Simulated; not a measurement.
# Fe2, LDA: a self-consistent calculation at fixed positions

Program: an electronic-structure code (development build), plane waves with its own PAW datasets. The cell is a known structure type with other elements put in, at an estimated volume. It was generated, and needn't be a real material.

## Input

Lengths are in Å, energies in eV and positions fractional. Keys for the starting density, mixing and convergence are left out.

```yaml
crystal:
  lattice:
    - [2.59022607, 0.0, 0.0]
    - [-1.29511304, 2.24320158, 0.0]
    - [0.0, 0.0, 4.19616624]
  atoms:
    - { symbol: Fe, position: [0.333333333, 0.666666667, 0.25], spin: 3.75, spin_axis: [0.07963, 0.98436, 0.15715] }
    - { symbol: Fe, position: [0.666666667, 0.333333333, 0.75], spin: 3.75, spin_axis: [-0.66987, -0.34914, -0.65527] }
kpoints:
  mp_grid: { grid: [8, 8, 4], shift: [0.0, 0.0, 0.5] }
magnetization:
  noncollinear: true
  spin_orbit: false
scf:
  occupations: { method: methfessel_paxton, width: 0.0558 }
hamiltonian:
  pseudopotentials: { kind: paw }
  xc: lda
basis:
  ecutwfc: 420
```

## Result

The moments were held by a constraint that the input above leaves out: spin_locking {"lock_directions": true}.

- Free energy: -8839.2128 eV per cell, -4419.6064 eV per atom (its zero depends on the PAW datasets)
- Energy extrapolated to zero smearing: -8839.2123 eV per cell
- Valence electrons: 32
- k-points at the start of the run: 20
- Spin: spinor wavefunctions
- Total spin moment of the cell: about (-1.1, 1.1, -0.9) μB

Electrons near each atom are the smooth valence density's integral over a sphere (radii in Å: Fe 1.40). The spheres may overlap, only waves up to 11 Å⁻¹ are summed, and the values aren't ionic charges. The spin moments are the program's own, under a smooth weight round each atom that overlaps its neighbours', so an atom can show some of a neighbour's spin and they needn't add up to the total.

| Atom | Electrons | Spin moment (x, y, z), μB |
|---|---|---|
| Fe 1 | 15.83 | 0.13, 1.71, 0.26 |
| Fe 2 | 15.83 | -1.17, -0.59, -1.14 |

Long-wave Fourier components of the smooth valence density, as its integral over the cell times exp(-iG·r), in electrons:

| h k l | d, Å | Re | Im |
|---|---|---|---|
| 1 0 0 | 2.243 | -9.26 | 0.00 |
| 1 -1 0 | 2.243 | -9.26 | 0.00 |
| 0 1 0 | 2.243 | -9.26 | 0.00 |
| 0 0 2 | 2.098 | -17.5 | 0.00 |
| 1 0 1 | 1.978 | -14.3 | 0.00 |
| 1 0 -1 | 1.978 | 14.3 | 0.00 |
| 1 -1 1 | 1.978 | 14.3 | 0.00 |
| 1 -1 -1 | 1.978 | -14.3 | 0.00 |
| 0 1 1 | 1.978 | 14.3 | 0.00 |
| 0 1 -1 | 1.978 | -14.3 | 0.00 |
| 0 1 2 | 1.532 | 6.11 | 0.00 |
| 0 1 -2 | 1.532 | 6.11 | 0.00 |
| 1 0 2 | 1.532 | 6.11 | 0.00 |
| 1 0 -2 | 1.532 | 6.11 | 0.00 |
